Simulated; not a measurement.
# AgZr2S3Zn2O2CaP2, r2SCAN: a self-consistent calculation at fixed positions

Program: an electronic-structure code (development build), plane waves with its own PAW datasets. The cell is a stack of two films. It was generated, and needn't be a real material.

## Input

Lengths are in Å, energies in eV and positions fractional. Keys for the starting density, mixing and convergence are left out.

```yaml
crystal:
  lattice:
    - [8.122704, -0.196754, 0.066164]
    - [0.12933, -5.51158, -0.003609]
    - [0.059973, 0.004977, 6.982933]
  atoms:
    - { symbol: Ag, position: [0.232639, 0.702913, 0.092189] }
    - { symbol: Zr, position: [0.967472, 0.960166, 0.288876] }
    - { symbol: Zr, position: [0.498794, 0.447581, 0.292679] }
    - { symbol: S, position: [0.232845, 0.206682, 0.094946] }
    - { symbol: S, position: [0.61692, 0.962228, 0.300402] }
    - { symbol: S, position: [0.85063, 0.460709, 0.295218] }
    - { symbol: Zn, position: [0.146488, 0.410671, 0.502943] }
    - { symbol: Zn, position: [0.740821, 0.405043, 0.885032] }
    - { symbol: O, position: [0.898432, 0.413464, 0.491759] }
    - { symbol: O, position: [0.006435, 0.422298, 0.883236] }
    - { symbol: Ca, position: [0.443191, 0.91356, 0.683468] }
    - { symbol: P, position: [0.699857, 0.40818, 0.49073] }
    - { symbol: P, position: [0.200992, 0.411337, 0.883568] }
kpoints:
  mp_grid: { grid: [3, 3, 3], shift: [0.5, 0.0, 0.5] }
magnetization:
  spin_polarized: false
scf:
  occupations: { method: cold, width: 0.0521 }
  lower_state_search: "off"
hamiltonian:
  pseudopotentials: { kind: paw }
  xc: r2scan
basis:
  ecutwfc: 500
```

## Result

- Free energy: -29831.2283 eV per cell, -2294.7099 eV per atom (its zero depends on the PAW datasets)
- Energy extrapolated to zero smearing: -29831.2294 eV per cell
- Valence electrons: 117
- k-points at the start of the run: 14
- Spin: not polarised

Electrons near each atom are the smooth valence density's integral over a sphere (radii in Å: Ag 1.40, Zr 1.40, S 1.32, Zn 1.40, O 0.95, Ca 1.40, P 1.39). The spheres may overlap, only waves up to 11 Å⁻¹ are summed, and the values aren't ionic charges.

| Atom | Electrons |
|---|---|
| Ag 1 | 18.30 |
| Zr 2 | 9.73 |
| Zr 3 | 10.11 |
| S 4 | 5.71 |
| S 5 | 5.26 |
| S 6 | 7.15 |
| Zn 7 | 11.12 |
| Zn 8 | 10.92 |
| O 9 | 6.23 |
| O 10 | 5.81 |
| Ca 11 | 8.19 |
| P 12 | 6.50 |
| P 13 | 6.37 |

Long-wave Fourier components of the smooth valence density, as its integral over the cell times exp(-iG·r), in electrons:

| h k l | d, Å | Re | Im |
|---|---|---|---|
| 1 0 0 | 8.115 | 9.60 | -10.7 |
| 0 0 1 | 6.982 | 1.97 | -20.7 |
| 0 1 0 | 5.507 | -30.0 | -6.19 |
| 1 0 1 | 5.337 | -4.33 | -14.8 |
| 1 0 -1 | 5.249 | 5.26 | -8.90 |
| 1 1 0 | 4.661 | 6.50 | -7.83 |
| 1 -1 0 | 4.459 | -23.3 | 4.82 |
| 0 1 -1 | 4.328 | -9.88 | 13.2 |
| 0 1 1 | 4.320 | 6.70 | 7.19 |
| 2 0 0 | 4.058 | -9.36 | -6.49 |
| 1 1 1 | 3.891 | 32.2 | -17.2 |
| 1 1 -1 | 3.862 | 0.01 | 20.3 |
| 1 -1 1 | 3.777 | -8.90 | -21.5 |
| 1 -1 -1 | 3.740 | -8.74 | 7.27 |

This state isn't known to be the ground state.
